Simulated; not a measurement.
# SiNi2Li3O6, r2SCAN +U: a self-consistent calculation at fixed positions

Program: an electronic-structure code (development build), plane waves with its own PAW datasets. The cell is a known structure type with other elements put in, then strained and with its atoms displaced. It was generated, and needn't be a real material.

## Input

Lengths are in Å, energies in eV and positions fractional. Keys for the starting density, mixing and convergence are left out.

```yaml
crystal:
  lattice:
    - [2.583256, 4.465785, -0.004148]
    - [2.57595, -4.461562, 0.003479]
    - [1.730964, 0.005546, -4.833128]
  atoms:
    - { symbol: Si, position: [0.965698, 0.946445, 0.028118] }
    - { symbol: Ni, position: [0.300129, 0.701676, 0.057032] }
    - { symbol: Ni, position: [0.724628, 0.375745, 0.012323] }
    - { symbol: Li, position: [0.134736, 0.859161, 0.505588] }
    - { symbol: Li, position: [0.793502, 0.137223, 0.537685] }
    - { symbol: Li, position: [0.49717, 0.52433, 0.510663] }
    - { symbol: O, position: [0.731971, 0.729806, 0.79346] }
    - { symbol: O, position: [0.137591, 0.12065, 0.24503] }
    - { symbol: O, position: [0.320086, 0.05977, 0.817984] }
    - { symbol: O, position: [0.92291, 0.572139, 0.249451] }
    - { symbol: O, position: [0.576804, 0.914957, 0.20539] }
    - { symbol: O, position: [0.035727, 0.378995, 0.834239] }
kpoints:
  mp_grid: { grid: [4, 4, 4], shift: [0.5, 0.5, 0.0] }
magnetization:
  spin_polarized: false
scf:
  occupations: { method: fermi_dirac, width: 0.0404 }
  lower_state_search: "off"
hamiltonian:
  pseudopotentials: { kind: paw }
  xc: r2scan
  hubbard:
    projectors: all-electron-ortho-atomic
    sites: [{ species: Ni, l: d, u_eff: 6.11 }]
basis:
  ecutwfc: 500
```

## Result

- Free energy: -16353.6274 eV per cell, -1362.8023 eV per atom (its zero depends on the PAW datasets)
- Energy extrapolated to zero smearing: -16353.6064 eV per cell
- Valence electrons: 85
- k-points at the start of the run: 32
- Spin: not polarised

Electrons near each atom are the smooth valence density's integral over a sphere (radii in Å: Si 1.40, Ni 1.38, Li 1.40, O 0.95). The spheres may overlap, only waves up to 11 Å⁻¹ are summed, and the values aren't ionic charges.

| Atom | Electrons |
|---|---|
| Si 1 | 5.66 |
| Ni 2 | 18.74 |
| Ni 3 | 18.60 |
| Li 4 | 3.88 |
| Li 5 | 2.90 |
| Li 6 | 2.85 |
| O 7 | 5.71 |
| O 8 | 5.86 |
| O 9 | 5.82 |
| O 10 | 5.86 |
| O 11 | 5.82 |
| O 12 | 5.77 |

Eigenvalues of the Hubbard occupation matrices (for one spin):

- Ni 2 3d: 0.29 0.92 0.99 0.99 1.00
- Ni 3 3d: 0.35 0.84 0.99 0.99 1.00

Long-wave Fourier components of the smooth valence density, as its integral over the cell times exp(-iG·r), in electrons:

| h k l | d, Å | Re | Im |
|---|---|---|---|
| 0 0 1 | 4.833 | 34.0 | -7.56 |
| 1 -1 0 | 4.464 | -17.6 | -5.18 |
| 1 0 0 | 4.268 | 0.35 | 1.38 |
| 0 1 0 | 4.265 | -8.79 | 5.79 |
| 1 0 1 | 3.810 | -7.90 | 0.46 |
| 0 1 1 | 3.803 | -7.02 | 1.80 |
| 1 -1 1 | 3.282 | -16.7 | 4.00 |
| 1 -1 -1 | 3.276 | -21.2 | -9.53 |
| 0 1 -1 | 2.812 | -16.5 | 2.17 |
| 1 0 -1 | 2.811 | -2.00 | 0.63 |
| 1 1 1 | 2.541 | 12.0 | -16.3 |
| 2 -1 0 | 2.538 | 13.5 | -1.60 |
| 1 -2 0 | 2.536 | 21.5 | 6.67 |
| 1 0 2 | 2.436 | -10.9 | 8.39 |

This state isn't known to be the ground state.
